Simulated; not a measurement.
# Cl8Zn2Eu2, PBE: a self-consistent calculation at fixed positions

Program: an electronic-structure code (development build), plane waves with its own PAW datasets. The cell is a known structure type with other elements put in, then strained and with its atoms displaced. It was generated, and needn't be a real material.

## Input

Lengths are in Å, energies in eV and positions fractional. Keys for the starting density, mixing and convergence are left out.

```yaml
crystal:
  lattice:
    - [0.001198, 6.635661, -0.018168]
    - [6.838556, 0.001198, -0.012671]
    - [3.433433, 3.337866, -7.266115]
  atoms:
    - { symbol: Cl, position: [0.212225, 0.354414, 0.835313] }
    - { symbol: Cl, position: [0.087675, 0.172776, 0.308931] }
    - { symbol: Cl, position: [0.928603, 0.82236, 0.861498] }
    - { symbol: Cl, position: [0.602166, 0.482105, 0.366964] }
    - { symbol: Cl, position: [0.498084, 0.922855, 0.665211] }
    - { symbol: Cl, position: [0.704824, 0.084388, 0.156635] }
    - { symbol: Cl, position: [0.797365, 0.413352, 0.667817] }
    - { symbol: Cl, position: [0.159295, 0.758702, 0.176592] }
    - { symbol: Zn, position: [0.003453, 0.972973, 0.984916] }
    - { symbol: Zn, position: [0.813522, 0.218053, 0.501282] }
    - { symbol: Eu, position: [0.486485, 0.494789, 0.99794] }
    - { symbol: Eu, position: [0.219457, 0.760723, 0.459907] }
kpoints:
  mp_grid: { grid: [3, 3, 3], shift: [0.5, 0.5, 0.0] }
magnetization:
  spin_polarized: false
scf:
  occupations: { method: fermi_dirac }
  lower_state_search: "off"
hamiltonian:
  pseudopotentials: { kind: paw }
  xc: pbe
basis:
  ecutwfc: 420
```

## Result

- Free energy: -32811.3854 eV per cell, -2734.2821 eV per atom (its zero depends on the PAW datasets)
- Energy extrapolated to zero smearing: -32810.4407 eV per cell
- Valence electrons: 114
- k-points at the start of the run: 14
- Spin: not polarised

Electrons near each atom are the smooth valence density's integral over a sphere (radii in Å: Cl 1.28, Zn 1.40, Eu 1.40). The spheres may overlap, only waves up to 11 Å⁻¹ are summed, and the values aren't ionic charges.

| Atom | Electrons |
|---|---|
| Cl 1 | 6.20 |
| Cl 2 | 6.36 |
| Cl 3 | 6.45 |
| Cl 4 | 6.20 |
| Cl 5 | 6.20 |
| Cl 6 | 6.23 |
| Cl 7 | 6.24 |
| Cl 8 | 6.29 |
| Zn 9 | 11.70 |
| Zn 10 | 11.40 |
| Eu 11 | 14.67 |
| Eu 12 | 14.71 |

Long-wave Fourier components of the smooth valence density, as its integral over the cell times exp(-iG·r), in electrons:

| h k l | d, Å | Re | Im |
|---|---|---|---|
| 0 0 1 | 7.251 | 1.15 | -2.65 |
| 0 1 1 | 6.194 | 0.13 | -0.69 |
| 0 1 0 | 6.176 | 0.82 | 2.29 |
| 1 0 1 | 6.046 | -7.14 | -3.00 |
| 1 0 0 | 6.021 | 7.62 | -1.83 |
| 1 1 1 | 4.763 | 0.24 | 2.09 |
| 1 -1 0 | 4.761 | 1.03 | 0.47 |
| 1 1 2 | 3.993 | 39.1 | 10.5 |
| 1 -1 1 | 3.982 | 39.5 | 1.36 |
| 1 -1 -1 | 3.978 | 40.9 | -3.58 |
| 1 1 0 | 3.969 | 43.7 | 2.04 |
| 0 1 2 | 3.954 | -4.18 | -1.36 |
| 0 1 -1 | 3.940 | -1.75 | 5.03 |
| 1 0 2 | 3.917 | 11.4 | 7.92 |

This state isn't known to be the ground state.
